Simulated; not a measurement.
# Sb2Na6, r2SCAN: a self-consistent calculation at fixed positions

Program: an electronic-structure code (development build), plane waves with its own PAW datasets. The cell is strained, with displaced atoms. It was generated, and needn't be a real material.

## Input

Lengths are in Å, energies in eV and positions fractional. Keys for the starting density, mixing and convergence are left out.

```yaml
crystal:
  lattice:
    - [5.138195, 0.050683, 0.105881]
    - [-2.525205, 4.466049, -0.051856]
    - [0.187758, 0.002222, 9.641235]
  atoms:
    - { symbol: Sb, position: [0.322966, 0.657676, 0.25759] }
    - { symbol: Sb, position: [0.659877, 0.327954, 0.760491] }
    - { symbol: Na, position: [0.002748, 0.994026, 0.249016] }
    - { symbol: Na, position: [0.009035, 0.002254, 0.751977] }
    - { symbol: Na, position: [0.321885, 0.659953, 0.587198] }
    - { symbol: Na, position: [0.654044, 0.312346, 0.080776] }
    - { symbol: Na, position: [0.346487, 0.673879, 0.910559] }
    - { symbol: Na, position: [0.676078, 0.328208, 0.415942] }
kpoints:
  mp_grid: { grid: [4, 4, 2], shift: [0.0, 0.0, 0.0] }
magnetization:
  spin_polarized: false
scf:
  occupations: { method: fermi_dirac, width: 0.0488 }
  lower_state_search: "off"
hamiltonian:
  pseudopotentials: { kind: paw }
  xc: r2scan
basis:
  ecutwfc: 500
```

## Result

- Free energy: -21934.3373 eV per cell, -2741.7922 eV per atom (its zero depends on the PAW datasets)
- Energy extrapolated to zero smearing: -21934.3373 eV per cell
- Valence electrons: 84
- k-points at the start of the run: 20
- Spin: not polarised

Electrons near each atom are the smooth valence density's integral over a sphere (radii in Å: Sb 1.40, Na 1.40). The spheres may overlap, only waves up to 11 Å⁻¹ are summed, and the values aren't ionic charges.

| Atom | Electrons |
|---|---|
| Sb 1 | 13.19 |
| Sb 2 | 13.20 |
| Na 3 | 8.35 |
| Na 4 | 8.35 |
| Na 5 | 8.24 |
| Na 6 | 8.25 |
| Na 7 | 8.25 |
| Na 8 | 8.24 |

Long-wave Fourier components of the smooth valence density, as the integral over the cell of the density times exp(-iG·r), in electrons:

| h k l | d, Å | Re | Im |
|---|---|---|---|
| 0 0 1 | 9.635 | 0.45 | 0.52 |
| 0 0 2 | 4.818 | -25.0 | 3.14 |
| 1 0 0 | 4.496 | -11.8 | -1.21 |
| 0 1 0 | 4.491 | -10.9 | -0.93 |
| 1 -1 0 | 4.420 | -12.6 | -0.24 |
| 1 0 1 | 4.130 | -7.89 | -0.04 |
| 1 -1 1 | 4.071 | 7.01 | -0.72 |
| 0 1 -1 | 4.071 | -5.07 | -1.33 |
| 0 1 1 | 4.070 | 7.32 | -1.08 |
| 1 0 -1 | 4.020 | 4.40 | 2.50 |
| 1 -1 -1 | 3.966 | -5.57 | -1.54 |
| 1 0 2 | 3.346 | -12.3 | 0.56 |
| 1 -1 2 | 3.315 | -11.2 | -0.73 |
| 0 1 -2 | 3.285 | -10.1 | 0.37 |

This state isn't known to be the ground state.
